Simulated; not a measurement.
# Rh2PbMn, PBE with spin-orbit coupling: a self-consistent calculation at fixed positions

Program: an electronic-structure code (development build), plane waves with its own PAW datasets. The cell is strained, with displaced atoms. It was generated, and needn't be a real material.

## Input

Lengths are in Å, energies in eV and positions fractional. Keys for the starting density, mixing and convergence are left out.

```yaml
crystal:
  lattice:
    - [-0.072907, 3.249149, 3.091491]
    - [3.09231, 0.02573, 2.992854]
    - [3.149505, 3.207707, -0.031465]
  atoms:
    - { symbol: Rh, position: [0.222773, 0.304981, 0.234956] }
    - { symbol: Rh, position: [0.805607, 0.689866, 0.771464] }
    - { symbol: Pb, position: [0.496783, 0.470592, 0.494722] }
    - { symbol: Mn, position: [0.917643, 0.953844, 0.065092] }
kpoints:
  mp_grid: { grid: [5, 5, 5], shift: [0.5, 0.0, 0.0] }
magnetization:
  noncollinear: true
  spin_orbit: true
scf:
  occupations: { method: methfessel_paxton, width: 0.1707 }
hamiltonian:
  pseudopotentials: { kind: paw_fr }
  xc: pbe
basis:
  ecutwfc: 420
```

## Result

- Free energy: -28651.3274 eV per cell, -7162.8319 eV per atom (its zero depends on the PAW datasets)
- Energy extrapolated to zero smearing: -28651.3242 eV per cell
- Valence electrons: 63
- k-points at the start of the run: 63
- Spin: spinor wavefunctions, with every site's spin moment under 0.01 μB

Electrons near each atom are the smooth valence density's integral over a sphere (radii in Å: Rh 1.40, Pb 1.40, Mn 1.40). The spheres may overlap, only waves up to 11 Å⁻¹ are summed, and the values aren't ionic charges.

| Atom | Electrons |
|---|---|
| Rh 1 | 16.46 |
| Rh 2 | 16.45 |
| Pb 3 | 12.44 |
| Mn 4 | 14.68 |

Long-wave Fourier components of the smooth valence density, as its integral over the cell times exp(-iG·r), in electrons:

| h k l | d, Å | Re | Im |
|---|---|---|---|
| 1 0 0 | 3.711 | 7.45 | 5.01 |
| 0 0 1 | 3.647 | 4.49 | -4.95 |
| 1 1 1 | 3.595 | 1.67 | 2.41 |
| 0 1 0 | 3.555 | -6.29 | 1.54 |
| 1 0 1 | 3.215 | -2.15 | 3.93 |
| 0 1 1 | 3.155 | -3.32 | 0.52 |
| 1 1 0 | 3.055 | -6.92 | 10.8 |
| 1 -1 0 | 2.257 | 26.1 | -0.29 |
| 1 1 2 | 2.247 | 28.8 | -0.49 |
| 1 0 -1 | 2.242 | 25.6 | 5.53 |
| 2 1 1 | 2.239 | 24.8 | 5.16 |
| 0 1 -1 | 2.192 | 24.6 | 6.50 |
| 1 2 1 | 2.151 | 24.5 | 6.00 |
| 2 0 1 | 1.948 | -5.63 | 5.48 |

A later search on this cell and these settings reached a state 309 meV per atom lower, so the state above isn't the ground state.
